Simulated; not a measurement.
# Os2LaPd2, r2SCAN: a self-consistent calculation at fixed positions

Program: an electronic-structure code (development build), plane waves with its own PAW datasets. The cell is a known structure type with other elements put in, then strained and with its atoms displaced. It was generated, and needn't be a real material.

## Input

Lengths are in Å, energies in eV and positions fractional. Keys for the starting density, mixing and convergence are left out.

```yaml
crystal:
  lattice:
    - [0.000803, 4.310354, -0.009731]
    - [4.322769, 0.000803, 0.01283]
    - [2.145322, 2.168066, -5.520414]
  atoms:
    - { symbol: Os, position: [0.717042, 0.209886, 0.521836] }
    - { symbol: Os, position: [0.235237, 0.714113, 0.507567] }
    - { symbol: La, position: [0.003804, 0.026213, 0.998313] }
    - { symbol: Pd, position: [0.397086, 0.387223, 0.210182] }
    - { symbol: Pd, position: [0.609594, 0.62688, 0.770216] }
kpoints:
  mp_grid: { grid: [5, 5, 3], shift: [0.5, 0.0, 0.0] }
magnetization:
  spin_polarized: false
scf:
  occupations: { method: fermi_dirac }
  lower_state_search: "off"
hamiltonian:
  pseudopotentials: { kind: paw }
  xc: r2scan
basis:
  ecutwfc: 500
```

## Result

- Free energy: -43029.2473 eV per cell, -8605.8495 eV per atom (its zero depends on the PAW datasets)
- Energy extrapolated to zero smearing: -43029.1405 eV per cell
- Valence electrons: 79
- k-points at the start of the run: 38
- Spin: not polarised

Electrons near each atom are the smooth valence density's integral over a sphere (radii in Å: Os 1.40, La 1.40, Pd 1.40). The spheres may overlap, only waves up to 11 Å⁻¹ are summed, and the values aren't ionic charges.

| Atom | Electrons |
|---|---|
| Os 1 | 14.65 |
| Os 2 | 14.61 |
| La 3 | 8.13 |
| Pd 4 | 17.48 |
| Pd 5 | 17.67 |

Long-wave Fourier components of the smooth valence density, as its integral over the cell times exp(-iG·r), in electrons:

| h k l | d, Å | Re | Im |
|---|---|---|---|
| 0 0 1 | 5.522 | -13.0 | 2.91 |
| 0 1 0 | 4.034 | -14.2 | -0.05 |
| 1 0 1 | 4.021 | -14.9 | -0.88 |
| 0 1 1 | 4.017 | -16.0 | -1.17 |
| 1 0 0 | 4.009 | -17.3 | 0.08 |
| 1 1 1 | 3.053 | 9.90 | -6.25 |
| 1 -1 0 | 3.052 | 9.13 | 2.77 |
| 0 1 -1 | 2.811 | 14.2 | -2.17 |
| 1 0 2 | 2.805 | 15.0 | 1.14 |
| 0 1 2 | 2.795 | 11.4 | 0.24 |
| 1 0 -1 | 2.793 | 15.1 | -0.55 |
| 0 0 2 | 2.761 | -0.65 | -5.47 |
| 1 -1 1 | 2.679 | 21.0 | -2.24 |
| 1 1 0 | 2.673 | 20.9 | 5.23 |

This state isn't known to be the ground state.
